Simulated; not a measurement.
# Hf4CuSi4, r2SCAN: a self-consistent calculation at fixed positions

Program: an electronic-structure code (development build), plane waves with its own PAW datasets. The cell is strained, with displaced atoms. It was generated, and needn't be a real material.

## Input

Lengths are in Å, energies in eV and positions fractional. Keys for the starting density, mixing and convergence are left out.

```yaml
crystal:
  lattice:
    - [-0.123921, 3.81301, -0.020004]
    - [5.071012, -2.066693, -0.015111]
    - [-1.983449, 2.012704, -7.952642]
  atoms:
    - { symbol: Hf, position: [0.118619, 0.858952, 0.618384] }
    - { symbol: Hf, position: [0.881713, 0.166044, 0.400099] }
    - { symbol: Hf, position: [0.743329, 0.319383, 0.828193] }
    - { symbol: Hf, position: [0.197375, 0.633763, 0.162901] }
    - { symbol: Cu, position: [0.979042, 0.996385, 0.995198] }
    - { symbol: Si, position: [0.359403, 0.379283, 0.612478] }
    - { symbol: Si, position: [0.58867, 0.599841, 0.389964] }
    - { symbol: Si, position: [0.447917, 0.73416, 0.839381] }
    - { symbol: Si, position: [0.539635, 0.217417, 0.152692] }
kpoints:
  mp_grid: { grid: [5, 4, 3], shift: [0.0, 0.5, 0.0] }
magnetization:
  spin_polarized: false
scf:
  occupations: { method: fermi_dirac, width: 0.1314 }
  lower_state_search: "off"
hamiltonian:
  pseudopotentials: { kind: paw }
  xc: r2scan
basis:
  ecutwfc: 500
```

## Result

- Free energy: -72125.7371 eV per cell, -8013.9708 eV per atom (its zero depends on the PAW datasets)
- Energy extrapolated to zero smearing: -72125.6428 eV per cell
- Valence electrons: 139
- k-points at the start of the run: 30
- Spin: not polarised

Electrons near each atom are the smooth valence density's integral over a sphere (radii in Å: Hf 1.40, Cu 1.40, Si 1.40). The spheres may overlap, only waves up to 11 Å⁻¹ are summed, and the values aren't ionic charges.

| Atom | Electrons |
|---|---|
| Hf 1 | 24.05 |
| Hf 2 | 24.07 |
| Hf 3 | 24.04 |
| Hf 4 | 23.99 |
| Cu 5 | 18.80 |
| Si 6 | 4.08 |
| Si 7 | 3.86 |
| Si 8 | 3.77 |
| Si 9 | 3.71 |

Long-wave Fourier components of the smooth valence density, as its integral over the cell times exp(-iG·r), in electrons:

| h k l | d, Å | Re | Im |
|---|---|---|---|
| 0 0 1 | 7.952 | 3.32 | 3.55 |
| 0 1 0 | 4.868 | 14.5 | -5.37 |
| 0 1 -1 | 4.654 | -17.6 | -4.74 |
| 0 0 2 | 3.976 | 2.69 | -1.20 |
| 0 1 1 | 3.783 | -3.50 | 8.90 |
| 1 -1 1 | 3.605 | 35.0 | 2.58 |
| 0 1 -2 | 3.498 | -23.1 | -2.66 |
| 1 -1 0 | 3.459 | -22.0 | 0.38 |
| 1 0 0 | 3.447 | 43.4 | 2.53 |
| 1 0 1 | 3.346 | -16.6 | -3.03 |
| 1 -1 2 | 3.133 | 7.02 | 6.86 |
| 1 0 -1 | 3.007 | 10.4 | 4.71 |
| 1 -1 -1 | 2.864 | -30.8 | -1.88 |
| 1 0 2 | 2.815 | -33.2 | -2.77 |

This state isn't known to be the ground state.
